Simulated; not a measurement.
# F12Be4Rb2C2H4Cl2, a composed functional: a self-consistent calculation at fixed positions

Program: an electronic-structure code (development build), plane waves with its own PAW datasets. The cell is a stack of two films. It was generated, and needn't be a real material.

## Input

Lengths are in Å, energies in eV and positions fractional. Keys for the starting density, mixing and convergence are left out.

```yaml
crystal:
  lattice:
    - [4.420329, -0.001565, -0.002272]
    - [0.052795, 6.484683, 0.001969]
    - [-0.006633, 0.003977, 12.903941]
  atoms:
    - { symbol: F, position: [0.668574, 0.216605, 0.223079] }
    - { symbol: F, position: [0.132051, 0.229447, 0.532435] }
    - { symbol: F, position: [0.386402, 0.484977, 0.301666] }
    - { symbol: F, position: [0.867553, 0.502308, 0.614596] }
    - { symbol: Be, position: [0.653289, 0.597658, 0.02318] }
    - { symbol: Be, position: [0.125006, 0.601987, 0.331516] }
    - { symbol: F, position: [0.694372, 0.847807, 0.013977] }
    - { symbol: F, position: [0.189739, 0.832361, 0.323933] }
    - { symbol: F, position: [0.565327, 0.547487, 0.135305] }
    - { symbol: F, position: [0.049672, 0.542305, 0.443497] }
    - { symbol: Be, position: [0.621887, 0.455726, 0.227288] }
    - { symbol: Be, position: [0.109263, 0.455761, 0.552786] }
    - { symbol: F, position: [0.904274, 0.547046, 0.27219] }
    - { symbol: F, position: [0.375298, 0.578943, 0.585789] }
    - { symbol: Rb, position: [0.178057, 0.013143, 0.116547] }
    - { symbol: Rb, position: [0.67345, 0.02153, 0.432165] }
    - { symbol: C, position: [0.350691, 0.130782, 0.725744] }
    - { symbol: C, position: [0.866155, 0.908506, 0.985024] }
    - { symbol: H, position: [0.107757, 0.093018, 0.742849] }
    - { symbol: H, position: [0.60314, 0.926567, 0.967172] }
    - { symbol: H, position: [0.395256, 0.148444, 0.642791] }
    - { symbol: H, position: [0.920304, 0.648563, 0.703903] }
    - { symbol: Cl, position: [0.484616, 0.353038, 0.79114] }
    - { symbol: Cl, position: [0.985155, 0.698575, 0.932008] }
    - { symbol: F, position: [0.538362, 0.965527, 0.760366] }
    - { symbol: F, position: [0.06186, 0.053311, 0.952834] }
kpoints:
  mp_grid: { grid: [4, 3, 2], shift: [0.0, 0.0, 0.0] }
magnetization:
  spin_polarized: false
scf:
  occupations: { method: fermi_dirac, width: 0.0251 }
  lower_state_search: "off"
hamiltonian:
  pseudopotentials: { kind: paw }
  xc: { exchange: r2scan, correlation: pbesol }
basis:
  ecutwfc: 500
```

## Result

- Free energy: -19404.8100 eV per cell, -746.3388 eV per atom (its zero depends on the PAW datasets)
- Energy extrapolated to zero smearing: -19404.8020 eV per cell
- Valence electrons: 136
- k-points at the start of the run: 14
- Spin: not polarised

Electrons near each atom are the smooth valence density's integral over a sphere (radii in Å: F 0.96, Be 1.31, Rb 1.40, C 1.06, H 0.66, Cl 1.28). The spheres may overlap, only waves up to 11 Å⁻¹ are summed, and the values aren't ionic charges.

| Atom | Electrons |
|---|---|
| F 1 | 6.80 |
| F 2 | 6.83 |
| F 3 | 6.97 |
| F 4 | 6.79 |
| Be 5 | 3.54 |
| Be 6 | 8.60 |
| F 7 | 8.00 |
| F 8 | 6.82 |
| F 9 | 6.94 |
| F 10 | 6.90 |
| Be 11 | 8.10 |
| Be 12 | 7.78 |
| F 13 | 7.00 |
| F 14 | 6.82 |
| Rb 15 | 7.69 |
| Rb 16 | 7.46 |
| C 17 | 4.54 |
| C 18 | 8.35 |
| H 19 | 0.84 |
| H 20 | 1.45 |
| H 21 | 0.88 |
| H 22 | 0.37 |
| Cl 23 | 6.37 |
| Cl 24 | 6.83 |
| F 25 | 6.82 |
| F 26 | 6.94 |

Long-wave Fourier components of the smooth valence density, as its integral over the cell times exp(-iG·r), in electrons:

| h k l | d, Å | Re | Im |
|---|---|---|---|
| 0 0 1 | 12.904 | -2.28 | -12.0 |
| 0 1 0 | 6.485 | -5.68 | 4.74 |
| 0 0 2 | 6.452 | 1.40 | -0.97 |
| 0 1 1 | 5.796 | 28.7 | 19.5 |
| 0 1 -1 | 5.793 | 16.7 | 1.08 |
| 0 1 2 | 4.575 | 2.79 | 19.5 |
| 0 1 -2 | 4.572 | 17.5 | 1.33 |
| 1 0 0 | 4.420 | 1.71 | -0.69 |
| 0 0 3 | 4.301 | 9.46 | 9.45 |
| 1 0 -1 | 4.183 | -5.57 | 17.1 |
| 1 0 1 | 4.180 | -0.27 | 8.48 |
| 1 1 0 | 3.666 | -3.74 | 5.52 |
| 1 0 -2 | 3.648 | 20.6 | -8.74 |
| 1 0 2 | 3.645 | 26.1 | 10.2 |

This state isn't known to be the ground state.
